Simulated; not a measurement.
# Sb4Se4I4, PBE: a self-consistent calculation at fixed positions

Program: an electronic-structure code (development build), plane waves with its own PAW datasets. The cell matches entry 1008204 of the Crystallography Open Database, at 1.039 times its volume per atom.

## Input

Lengths are in Å, energies in eV and positions fractional. Keys for the starting density, mixing and convergence are left out.

```yaml
crystal:
  lattice:
    - [8.809514, 0.0, 0.0]
    - [0.0, 4.179911, 0.0]
    - [0.0, 0.0, 10.545488]
  atoms:
    - { symbol: Sb, position: [0.1183, 0.25, 0.1285] }
    - { symbol: Sb, position: [0.3817, 0.75, 0.6285] }
    - { symbol: Sb, position: [0.6183, 0.25, 0.3715] }
    - { symbol: Sb, position: [0.8817, 0.75, 0.8715] }
    - { symbol: Se, position: [0.8346, 0.25, 0.0482] }
    - { symbol: Se, position: [0.6654, 0.75, 0.5482] }
    - { symbol: Se, position: [0.3346, 0.25, 0.4518] }
    - { symbol: Se, position: [0.1654, 0.75, 0.9518] }
    - { symbol: I, position: [0.5156, 0.25, 0.8265] }
    - { symbol: I, position: [0.9844, 0.75, 0.3265] }
    - { symbol: I, position: [0.0156, 0.25, 0.6735] }
    - { symbol: I, position: [0.4844, 0.75, 0.1735] }
kpoints:
  mp_grid: { grid: [2, 4, 2], shift: [0.5, 0.5, 0.5] }
magnetization:
  spin_polarized: false
scf:
  occupations: { method: fermi_dirac }
  lower_state_search: "off"
hamiltonian:
  pseudopotentials: { kind: paw }
  xc: pbe
basis:
  ecutwfc: 420
```

## Result

- Free energy: -77869.6798 eV per cell, -6489.1400 eV per atom (its zero depends on the PAW datasets)
- Energy extrapolated to zero smearing: -77869.6797 eV per cell
- Valence electrons: 192
- k-points at the start of the run: 2
- Spin: not polarised

Electrons near each atom are the smooth valence density's integral over a sphere (radii in Å: Sb 1.40, Se 1.40, I 1.40). The spheres may overlap, only waves up to 11 Å⁻¹ are summed, and the values aren't ionic charges.

| Atom | Electrons |
|---|---|
| Sb 1 | 12.86 |
| Sb 2 | 12.86 |
| Sb 3 | 12.86 |
| Sb 4 | 12.86 |
| Se 5 | 14.94 |
| Se 6 | 14.94 |
| Se 7 | 14.94 |
| Se 8 | 14.94 |
| I 9 | 15.05 |
| I 10 | 15.05 |
| I 11 | 15.05 |
| I 12 | 15.05 |

Long-wave Fourier components of the smooth valence density, as its integral over the cell times exp(-iG·r), in electrons:

| h k l | d, Å | Re | Im |
|---|---|---|---|
| 1 0 1 | 6.761 | 27.2 | 0.00 |
| 1 0 -1 | 6.761 | 27.2 | 0.00 |
| 0 0 2 | 5.273 | 11.2 | 0.00 |
| 1 0 2 | 4.524 | -8.86 | 0.00 |
| 1 0 -2 | 4.524 | 8.86 | 0.00 |
| 2 0 0 | 4.405 | 29.5 | 0.00 |
| 2 0 1 | 4.064 | -9.09 | 0.00 |
| 2 0 -1 | 4.064 | 9.09 | 0.00 |
| 0 1 1 | 3.886 | -1.89 | 0.00 |
| 0 1 -1 | 3.886 | 1.89 | 0.00 |
| 1 1 1 | 3.555 | 22.9 | 0.00 |
| 1 1 -1 | 3.555 | 22.9 | 0.00 |
| 1 -1 1 | 3.555 | -22.9 | 0.00 |
| 1 -1 -1 | 3.555 | -22.9 | 0.00 |

This state isn't known to be the ground state.
